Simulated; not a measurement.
# LuS2K, a composed functional: a self-consistent calculation at fixed positions

Program: an electronic-structure code (development build), plane waves with its own PAW datasets. The cell is a known structure type with other elements put in, at an estimated volume. It was generated, and needn't be a real material.

## Input

Lengths are in Å, energies in eV and positions fractional. Keys for the starting density, mixing and convergence are left out.

```yaml
crystal:
  lattice:
    - [1.9798, 3.429107, 0.0]
    - [-1.9798, 3.429107, 0.0]
    - [0.0, -2.286072, 7.552777]
  atoms:
    - { symbol: Lu, position: [0.5, 0.5, 0.5] }
    - { symbol: S, position: [0.2303, 0.2303, 0.6909] }
    - { symbol: S, position: [0.7697, 0.7697, 0.3091] }
    - { symbol: K, position: [0.0, 0.0, 0.0] }
kpoints:
  mp_grid: { grid: [3, 3, 2], shift: [0, 0, 0] }
magnetization:
  spin_polarized: false
scf:
  occupations: { method: fermi_dirac }
hamiltonian:
  pseudopotentials: { kind: paw }
  xc: { exchange: pbe, correlation: pbe, exx: { coeff: 0.379 } }
basis:
  ecutwfc: 420
```

## Result

The hybrid ran on the mesh above. Its free energy and density were then corrected to a 5×5×3 mesh, by adding the change that a PBE run showed between the two meshes.

- Free energy: -18082.8755 eV per cell, -4520.7189 eV per atom (its zero depends on the PAW datasets)
- Valence electrons: 46
- k-points at the start of the run: 8
- Spin: not polarised

Electrons near each atom are the smooth valence density's integral over a sphere (radii in Å: Lu 1.40, S 1.32, K 1.40). The spheres may overlap, only waves up to 11 Å⁻¹ are summed, and the values aren't ionic charges.

| Atom | Electrons |
|---|---|
| Lu 1 | 22.76 |
| S 2 | 5.46 |
| S 3 | 5.46 |
| K 4 | 7.83 |

Long-wave Fourier components of the smooth valence density, as its integral over the cell times exp(-iG·r), in electrons:

| h k l | d, Å | Re | Im |
|---|---|---|---|
| 0 0 1 | 7.553 | -19.1 | 0.00 |
| 0 0 2 | 3.776 | 19.6 | 0.00 |
| 0 1 0 | 3.390 | -11.8 | 0.00 |
| 1 0 0 | 3.390 | -11.8 | 0.00 |
| 1 1 -1 | 3.390 | -11.8 | 0.00 |
| 0 1 -1 | 3.282 | 17.4 | 0.00 |
| 1 0 -1 | 3.282 | 17.4 | 0.00 |
| 1 1 0 | 3.282 | 17.4 | 0.00 |
| 0 1 1 | 2.933 | 26.5 | 0.00 |
| 1 0 1 | 2.933 | 26.5 | 0.00 |
| 1 1 -2 | 2.933 | 26.5 | 0.00 |
| 0 1 -2 | 2.735 | -9.01 | 0.00 |
| 1 0 -2 | 2.735 | -9.01 | 0.00 |
| 1 1 1 | 2.735 | -9.01 | 0.00 |

This state isn't known to be the ground state.
